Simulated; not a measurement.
# Cr3AlB4, r2SCAN: a self-consistent calculation at fixed positions

Program: an electronic-structure code (development build), plane waves with its own PAW datasets. The cell is disordered. It was generated, and needn't be a real material.

## Input

Lengths are in Å, energies in eV and positions fractional. Keys for the starting density, mixing and convergence are left out.

```yaml
crystal:
  lattice:
    - [4.265497, 0.587266, 0.085125]
    - [-0.066541, 4.085705, -0.804878]
    - [-0.167034, 0.052836, 4.202321]
  atoms:
    - { symbol: Cr, position: [0.151822, 0.637485, 0.505772] }
    - { symbol: Cr, position: [0.653314, 0.485725, 0.919198] }
    - { symbol: Cr, position: [0.818859, 0.106077, 0.36564] }
    - { symbol: Al, position: [0.334523, 0.136708, 0.614951] }
    - { symbol: B, position: [0.059873, 0.716003, 0.036271] }
    - { symbol: B, position: [0.936349, 0.036151, 0.833273] }
    - { symbol: B, position: [0.17253, 0.303645, 0.068189] }
    - { symbol: B, position: [0.482191, 0.983891, 0.015419] }
kpoints:
  mp_grid: { grid: [4, 5, 4], shift: [0.0, 0.0, 0.0] }
magnetization:
  spin_polarized: false
scf:
  occupations: { method: fermi_dirac }
  lower_state_search: "off"
hamiltonian:
  pseudopotentials: { kind: paw }
  xc: r2scan
basis:
  ecutwfc: 500
```

## Result

- Free energy: -11309.6102 eV per cell, -1413.7013 eV per atom (its zero depends on the PAW datasets)
- Energy extrapolated to zero smearing: -11309.5248 eV per cell
- Valence electrons: 57
- k-points at the start of the run: 42
- Spin: not polarised

Electrons near each atom are the smooth valence density's integral over a sphere (radii in Å: Cr 1.40, Al 1.40, B 1.15). The spheres may overlap, only waves up to 11 Å⁻¹ are summed, and the values aren't ionic charges.

| Atom | Electrons |
|---|---|
| Cr 1 | 14.20 |
| Cr 2 | 13.97 |
| Cr 3 | 14.22 |
| Al 4 | 3.57 |
| B 5 | 3.36 |
| B 6 | 3.52 |
| B 7 | 3.50 |
| B 8 | 3.15 |

Long-wave Fourier components of the smooth valence density, as the integral over the cell of the density times exp(-iG·r), in electrons:

| h k l | d, Å | Re | Im |
|---|---|---|---|
| 1 0 0 | 4.278 | 6.91 | 7.16 |
| 0 0 1 | 4.137 | -3.19 | -1.35 |
| 0 1 0 | 4.071 | -5.87 | -0.59 |
| 0 1 -1 | 3.203 | -2.26 | 5.32 |
| 1 1 0 | 3.131 | 15.4 | 7.48 |
| 1 0 1 | 2.978 | -9.27 | 2.67 |
| 1 0 -1 | 2.970 | -13.5 | 12.5 |
| 1 -1 0 | 2.796 | -6.41 | 1.91 |
| 1 1 -1 | 2.678 | -9.56 | -14.4 |
| 0 1 1 | 2.672 | -9.08 | -11.7 |
| 1 -1 1 | 2.464 | 21.2 | -8.06 |
| 1 1 1 | 2.348 | 2.07 | -15.9 |
| 1 -1 -1 | 2.193 | 2.96 | -13.9 |
| 2 0 0 | 2.139 | -7.94 | -8.51 |

This state isn't known to be the ground state. Spin polarisation was switched off, and a magnetic state may lie much lower.
